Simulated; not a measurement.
# Sr2H2I2, a composed functional: a self-consistent calculation at fixed positions

Program: an electronic-structure code (development build), plane waves with its own PAW datasets. The cell is strained, with displaced atoms. It was generated, and needn't be a real material.

## Input

Lengths are in Å, energies in eV and positions fractional. Keys for the starting density, mixing and convergence are left out.

```yaml
crystal:
  lattice:
    - [4.362129, -0.041987, -0.010754]
    - [-0.041987, 4.393717, -0.017973]
    - [-0.020789, -0.034746, 8.506284]
  atoms:
    - { symbol: Sr, position: [0.99749, 0.51974, 0.189768] }
    - { symbol: Sr, position: [0.473326, 0.016227, 0.79421] }
    - { symbol: H, position: [0.056808, 0.028021, 0.966491] }
    - { symbol: H, position: [0.499286, 0.485342, 0.996325] }
    - { symbol: I, position: [0.981959, 0.439471, 0.696787] }
    - { symbol: I, position: [0.504101, 0.952291, 0.282435] }
kpoints:
  mp_grid: { grid: [4, 4, 2], shift: [0.0, 0.0, 0.0] }
magnetization:
  spin_polarized: false
scf:
  occupations: { method: fermi_dirac }
  lower_state_search: "off"
hamiltonian:
  pseudopotentials: { kind: paw }
  xc: { exchange: { rpw86: 0.18, slater: 0.82 }, correlation: lda }
basis:
  ecutwfc: 420
```

## Result

- Free energy: -21800.0465 eV per cell, -3633.3411 eV per atom (its zero depends on the PAW datasets)
- Energy extrapolated to zero smearing: -21800.0465 eV per cell
- Valence electrons: 56
- k-points at the start of the run: 20
- Spin: not polarised

Electrons near each atom are the smooth valence density's integral over a sphere (radii in Å: Sr 1.40, H 0.66, I 1.40). The spheres may overlap, only waves up to 11 Å⁻¹ are summed, and the values aren't ionic charges.

| Atom | Electrons |
|---|---|
| Sr 1 | 8.03 |
| Sr 2 | 8.06 |
| H 3 | 0.60 |
| H 4 | 0.59 |
| I 5 | 15.21 |
| I 6 | 15.21 |

Long-wave Fourier components of the smooth valence density, as its integral over the cell times exp(-iG·r), in electrons:

| h k l | d, Å | Re | Im |
|---|---|---|---|
| 0 0 1 | 8.506 | -0.64 | 0.01 |
| 0 1 0 | 4.393 | 0.37 | -1.12 |
| 1 0 0 | 4.362 | -0.06 | 0.49 |
| 0 0 2 | 4.253 | -30.1 | -3.46 |
| 0 1 -1 | 3.916 | -8.47 | 11.5 |
| 0 1 1 | 3.890 | 10.0 | -10.3 |
| 1 0 -1 | 3.889 | -1.13 | -13.7 |
| 1 0 1 | 3.873 | -0.90 | 11.4 |
| 1 -1 0 | 3.125 | -27.9 | 3.94 |
| 0 1 -2 | 3.068 | 0.70 | -16.0 |
| 1 1 0 | 3.066 | -26.9 | -7.82 |
| 1 0 -2 | 3.053 | 0.66 | 15.1 |
| 0 1 2 | 3.043 | -5.10 | 15.8 |
| 1 0 2 | 3.037 | 3.05 | -16.6 |

This state isn't known to be the ground state.
